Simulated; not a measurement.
# Ni4Br8, PBE: a self-consistent calculation at fixed positions

Program: an electronic-structure code (development build), plane waves with its own PAW datasets. The cell is a slab in vacuum. It was generated, and needn't be a real material.

## Input

Lengths are in Å, energies in eV and positions fractional. Keys for the starting density, mixing and convergence are left out.

```yaml
crystal:
  lattice:
    - [6.623805, 0.0, 0.0]
    - [-0.969353, 3.549973, 0.0]
    - [0.0, 0.0, 24.255916]
  atoms:
    - { symbol: Ni, position: [0.076974, 0.865678, 0.056435] }
    - { symbol: Ni, position: [0.098318, 0.332987, 0.198084] }
    - { symbol: Ni, position: [0.202527, 0.823921, 0.325228] }
    - { symbol: Ni, position: [0.312864, 0.335432, 0.453828] }
    - { symbol: Br, position: [0.766659, 0.098443, 0.045394] }
    - { symbol: Br, position: [0.933491, 0.663841, 0.151894] }
    - { symbol: Br, position: [0.931123, 0.18906, 0.283015] }
    - { symbol: Br, position: [0.049269, 0.745889, 0.43021] }
    - { symbol: Br, position: [0.317306, 0.34039, 0.080323] }
    - { symbol: Br, position: [0.371904, 0.968745, 0.236591] }
    - { symbol: Br, position: [0.444411, 0.418019, 0.355383] }
    - { symbol: Br, position: [0.580408, 0.122312, 0.494561] }
kpoints:
  mp_grid: { grid: [3, 5, 1], shift: [0.0, 0.5, 0.0] }
magnetization:
  spin_polarized: false
scf:
  occupations: { method: fermi_dirac }
  lower_state_search: "off"
hamiltonian:
  pseudopotentials: { kind: paw }
  xc: pbe
basis:
  ecutwfc: 420
```

## Result

- Free energy: -45624.6333 eV per cell, -3802.0528 eV per atom (its zero depends on the PAW datasets)
- Energy extrapolated to zero smearing: -45624.2559 eV per cell
- Valence electrons: 128
- k-points at the start of the run: 8
- Spin: not polarised

Electrons near each atom are the smooth valence density's integral over a sphere (radii in Å: Ni 1.38, Br 1.40). The spheres may overlap, only waves up to 11 Å⁻¹ are summed, and the values aren't ionic charges.

| Atom | Electrons |
|---|---|
| Ni 1 | 17.50 |
| Ni 2 | 17.58 |
| Ni 3 | 17.28 |
| Ni 4 | 17.26 |
| Br 5 | 6.00 |
| Br 6 | 6.21 |
| Br 7 | 6.07 |
| Br 8 | 6.01 |
| Br 9 | 6.19 |
| Br 10 | 6.05 |
| Br 11 | 6.08 |
| Br 12 | 6.00 |

Long-wave Fourier components of the smooth valence density, as the integral over the cell of the density times exp(-iG·r), in electrons:

| h k l | d, Å | Re | Im |
|---|---|---|---|
| 0 0 1 | 24.256 | -4.36 | -77.4 |
| 0 0 2 | 12.128 | 7.35 | -0.15 |
| 0 0 3 | 8.085 | -1.55 | -26.5 |
| 1 0 0 | 6.390 | 26.5 | -48.5 |
| 1 0 1 | 6.179 | -7.71 | -9.75 |
| 1 0 -1 | 6.179 | 58.8 | 35.7 |
| 0 0 4 | 6.064 | 12.5 | -6.24 |
| 1 0 2 | 5.653 | 1.22 | -15.5 |
| 1 0 -2 | 5.653 | -23.5 | 22.2 |
| 1 0 3 | 5.013 | -7.76 | -3.15 |
| 1 0 -3 | 5.013 | 13.5 | -0.68 |
| 0 0 5 | 4.851 | -6.83 | -29.0 |
| 1 0 4 | 4.399 | 0.71 | -5.73 |
| 1 0 -4 | 4.399 | -4.51 | 5.53 |

This state isn't known to be the ground state. Spin polarisation was switched off, and a magnetic state may lie much lower.
